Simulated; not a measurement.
# AsSc, PBE: a self-consistent calculation at fixed positions

Program: an electronic-structure code (development build), plane waves with its own PAW datasets. The cell is a known structure type with other elements put in, at an estimated volume. It was generated, and needn't be a real material.

## Input

Lengths are in Å, energies in eV and positions fractional. Keys for the starting density, mixing and convergence are left out.

```yaml
crystal:
  lattice:
    - [0.0, 2.72199, 2.72199]
    - [2.72199, 0.0, 2.72199]
    - [2.72199, 2.72199, 0.0]
  atoms:
    - { symbol: As, position: [0.5, 0.5, 0.5] }
    - { symbol: Sc, position: [0.0, 0.0, 0.0] }
kpoints:
  mp_grid: { grid: [6, 6, 6], shift: [0.0, 0.0, 0.0] }
magnetization:
  spin_polarized: false
scf:
  occupations: { method: fermi_dirac }
  lower_state_search: "off"
hamiltonian:
  pseudopotentials: { kind: paw }
  xc: pbe
basis:
  ecutwfc: 420
```

## Result

- Free energy: -6994.7044 eV per cell, -3497.3522 eV per atom (its zero depends on the PAW datasets)
- Energy extrapolated to zero smearing: -6994.6980 eV per cell
- Valence electrons: 26
- k-points at the start of the run: 16
- Spin: not polarised

Electrons near each atom are the smooth valence density's integral over a sphere (radii in Å: As 1.40, Sc 1.40). The spheres may overlap, only waves up to 11 Å⁻¹ are summed, and the values aren't ionic charges.

| Atom | Electrons |
|---|---|
| As 1 | 14.29 |
| Sc 2 | 9.60 |

Long-wave Fourier components of the smooth valence density, as its integral over the cell times exp(-iG·r), in electrons:

| h k l | d, Å | Re | Im |
|---|---|---|---|
| 0 1 0 | 3.143 | -3.89 | 0.00 |
| 1 0 0 | 3.143 | -3.89 | 0.00 |
| 1 1 1 | 3.143 | -3.89 | 0.00 |
| 0 0 1 | 3.143 | -3.89 | 0.00 |
| 0 1 1 | 2.722 | 15.2 | 0.00 |
| 1 0 1 | 2.722 | 15.2 | 0.00 |
| 1 1 0 | 2.722 | 15.2 | 0.00 |
| 1 2 1 | 1.925 | 10.7 | 0.00 |
| 2 1 1 | 1.925 | 10.7 | 0.00 |
| 0 1 -1 | 1.925 | 10.7 | 0.00 |
| 1 0 -1 | 1.925 | 10.7 | 0.00 |
| 1 1 2 | 1.925 | 10.7 | 0.00 |
| 1 -1 0 | 1.925 | 10.7 | 0.00 |
| 0 1 2 | 1.641 | -2.71 | 0.00 |

This state isn't known to be the ground state.
